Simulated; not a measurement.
# Au6Cl8Li2, PBE: a self-consistent calculation at fixed positions

Program: an electronic-structure code (development build), plane waves with its own PAW datasets. The cell is a known structure type with other elements put in, then strained and with its atoms displaced. It was generated, and needn't be a real material.

## Input

Lengths are in Å, energies in eV and positions fractional. Keys for the starting density, mixing and convergence are left out.

```yaml
crystal:
  lattice:
    - [4.450135, -0.030022, 0.005512]
    - [-2.251067, 3.956106, -0.028328]
    - [0.025277, -0.135396, 20.619571]
  atoms:
    - { symbol: Au, position: [0.327519, 0.684394, 0.341024] }
    - { symbol: Au, position: [0.623436, 0.33826, 0.836375] }
    - { symbol: Cl, position: [0.020229, 0.054296, 0.021341] }
    - { symbol: Cl, position: [0.027329, 0.009437, 0.534192] }
    - { symbol: Au, position: [0.974899, 0.993686, 0.158625] }
    - { symbol: Au, position: [0.005757, 0.981698, 0.663523] }
    - { symbol: Au, position: [0.34884, 0.650348, 0.488889] }
    - { symbol: Au, position: [0.710004, 0.37207, 0.989648] }
    - { symbol: Cl, position: [0.621603, 0.318466, 0.400137] }
    - { symbol: Cl, position: [0.326871, 0.688963, 0.903399] }
    - { symbol: Cl, position: [0.006611, 0.969213, 0.288895] }
    - { symbol: Cl, position: [0.963339, 0.97823, 0.786297] }
    - { symbol: Cl, position: [0.674767, 0.289907, 0.130744] }
    - { symbol: Cl, position: [0.301927, 0.619936, 0.628004] }
    - { symbol: Li, position: [0.309945, 0.651875, 0.216189] }
    - { symbol: Li, position: [0.689937, 0.358056, 0.710944] }
kpoints:
  mp_grid: { grid: [5, 5, 1], shift: [0.5, 0.0, 0.5] }
magnetization:
  spin_polarized: false
scf:
  occupations: { method: fermi_dirac, width: 0.0382 }
  lower_state_search: "off"
hamiltonian:
  pseudopotentials: { kind: paw }
  xc: pbe
total_charge: 2
basis:
  ecutwfc: 420
```

## Result

- Free energy: -87956.9215 eV per cell, -5497.3076 eV per atom (its zero depends on the PAW datasets)
- Energy extrapolated to zero smearing: -87956.8737 eV per cell
- Valence electrons: 174
- k-points at the start of the run: 13
- Spin: not polarised

Electrons near each atom are the smooth valence density's integral over a sphere (radii in Å: Au 1.40, Cl 1.28, Li 1.40). The spheres may overlap, only waves up to 11 Å⁻¹ are summed, and the values aren't ionic charges.

| Atom | Electrons |
|---|---|
| Au 1 | 17.51 |
| Au 2 | 17.48 |
| Cl 3 | 6.07 |
| Cl 4 | 6.05 |
| Au 5 | 17.65 |
| Au 6 | 17.65 |
| Au 7 | 17.42 |
| Au 8 | 17.44 |
| Cl 9 | 6.00 |
| Cl 10 | 5.99 |
| Cl 11 | 6.07 |
| Cl 12 | 6.08 |
| Cl 13 | 6.15 |
| Cl 14 | 6.10 |
| Li 15 | 2.45 |
| Li 16 | 2.51 |

Long-wave Fourier components of the smooth valence density, as its integral over the cell times exp(-iG·r), in electrons:

| h k l | d, Å | Re | Im |
|---|---|---|---|
| 0 0 1 | 20.618 | -0.08 | 0.86 |
| 0 0 2 | 10.309 | 3.45 | 3.23 |
| 0 0 3 | 6.873 | 1.37 | -1.69 |
| 0 0 4 | 5.155 | -10.3 | 4.19 |
| 0 0 5 | 4.124 | 1.47 | 3.17 |
| 0 1 0 | 3.941 | 4.40 | 2.92 |
| 1 -1 0 | 3.897 | 10.3 | -1.76 |
| 0 1 -1 | 3.880 | -14.6 | -31.2 |
| 0 1 1 | 3.861 | 13.9 | -36.4 |
| 1 0 0 | 3.853 | 7.15 | -0.35 |
| 1 -1 1 | 3.835 | 16.5 | -26.3 |
| 1 -1 -1 | 3.823 | -19.7 | -37.3 |
| 1 0 -1 | 3.790 | 16.3 | 37.9 |
| 1 0 1 | 3.784 | -8.70 | 36.1 |

This state isn't known to be the ground state.
